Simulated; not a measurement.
# Li4Al4S8, r2SCAN: a self-consistent calculation at fixed positions

Program: an electronic-structure code (development build), plane waves with its own PAW datasets. The cell is a known structure type with other elements put in, at an estimated volume. It was generated, and needn't be a real material.

## Input

Lengths are in Å, energies in eV and positions fractional. Keys for the starting density, mixing and convergence are left out.

```yaml
crystal:
  lattice:
    - [6.162949, 0.0, 0.0]
    - [0.0, 6.162949, 0.0]
    - [0.0, 0.0, 7.526708]
  atoms:
    - { symbol: Li, position: [0.8161, 0.8161, 0.0] }
    - { symbol: Li, position: [0.6839, 0.3161, 0.25] }
    - { symbol: Li, position: [0.1839, 0.1839, 0.5] }
    - { symbol: Li, position: [0.3161, 0.6839, 0.75] }
    - { symbol: Al, position: [0.1748, 0.1748, 0.0] }
    - { symbol: Al, position: [0.3252, 0.6748, 0.25] }
    - { symbol: Al, position: [0.8252, 0.8252, 0.5] }
    - { symbol: Al, position: [0.6748, 0.3252, 0.75] }
    - { symbol: S, position: [0.3403, 0.287, 0.7762] }
    - { symbol: S, position: [0.213, 0.8403, 0.0262] }
    - { symbol: S, position: [0.6597, 0.713, 0.2762] }
    - { symbol: S, position: [0.787, 0.1597, 0.5262] }
    - { symbol: S, position: [0.8403, 0.213, 0.9738] }
    - { symbol: S, position: [0.713, 0.6597, 0.7238] }
    - { symbol: S, position: [0.1597, 0.787, 0.4738] }
    - { symbol: S, position: [0.287, 0.3403, 0.2238] }
kpoints:
  mp_grid: { grid: [3, 3, 3], shift: [0.5, 0.5, 0.5] }
magnetization:
  spin_polarized: false
scf:
  occupations: { method: fermi_dirac }
  lower_state_search: "off"
hamiltonian:
  pseudopotentials: { kind: paw }
  xc: r2scan
basis:
  ecutwfc: 500
```

## Result

- Free energy: -10248.2770 eV per cell, -640.5173 eV per atom (its zero depends on the PAW datasets)
- Energy extrapolated to zero smearing: -10248.2770 eV per cell
- Valence electrons: 72
- k-points at the start of the run: 6
- Spin: not polarised

Electrons near each atom are the smooth valence density's integral over a sphere (radii in Å: Li 1.40, Al 1.40, S 1.32). The spheres may overlap, only waves up to 11 Å⁻¹ are summed, and the values aren't ionic charges.

| Atom | Electrons |
|---|---|
| Li 1 | 2.90 |
| Li 2 | 2.90 |
| Li 3 | 2.90 |
| Li 4 | 2.90 |
| Al 5 | 3.32 |
| Al 6 | 3.32 |
| Al 7 | 3.32 |
| Al 8 | 3.32 |
| S 9 | 5.72 |
| S 10 | 5.72 |
| S 11 | 5.72 |
| S 12 | 5.72 |
| S 13 | 5.72 |
| S 14 | 5.72 |
| S 15 | 5.72 |
| S 16 | 5.72 |

Long-wave Fourier components of the smooth valence density, as the integral over the cell of the density times exp(-iG·r), in electrons:

| h k l | d, Å | Re | Im |
|---|---|---|---|
| 0 1 1 | 4.768 | 2.18 | -2.18 |
| 0 1 -1 | 4.768 | -2.18 | -2.18 |
| 1 0 1 | 4.768 | -2.18 | -2.18 |
| 1 0 -1 | 4.768 | 2.18 | -2.18 |
| 1 1 0 | 4.358 | 6.59 | 0.00 |
| 1 -1 0 | 4.358 | 6.59 | 0.00 |
| 1 1 1 | 3.771 | 0.00 | -1.48 |
| 1 1 -1 | 3.771 | 0.00 | -1.48 |
| 1 -1 1 | 3.771 | 1.48 | 0.00 |
| 1 -1 -1 | 3.771 | -1.48 | 0.00 |
| 0 1 2 | 3.212 | 13.1 | 0.00 |
| 0 1 -2 | 3.212 | 13.1 | 0.00 |
| 1 0 2 | 3.212 | 13.1 | 0.00 |
| 1 0 -2 | 3.212 | 13.1 | 0.00 |

This state isn't known to be the ground state.
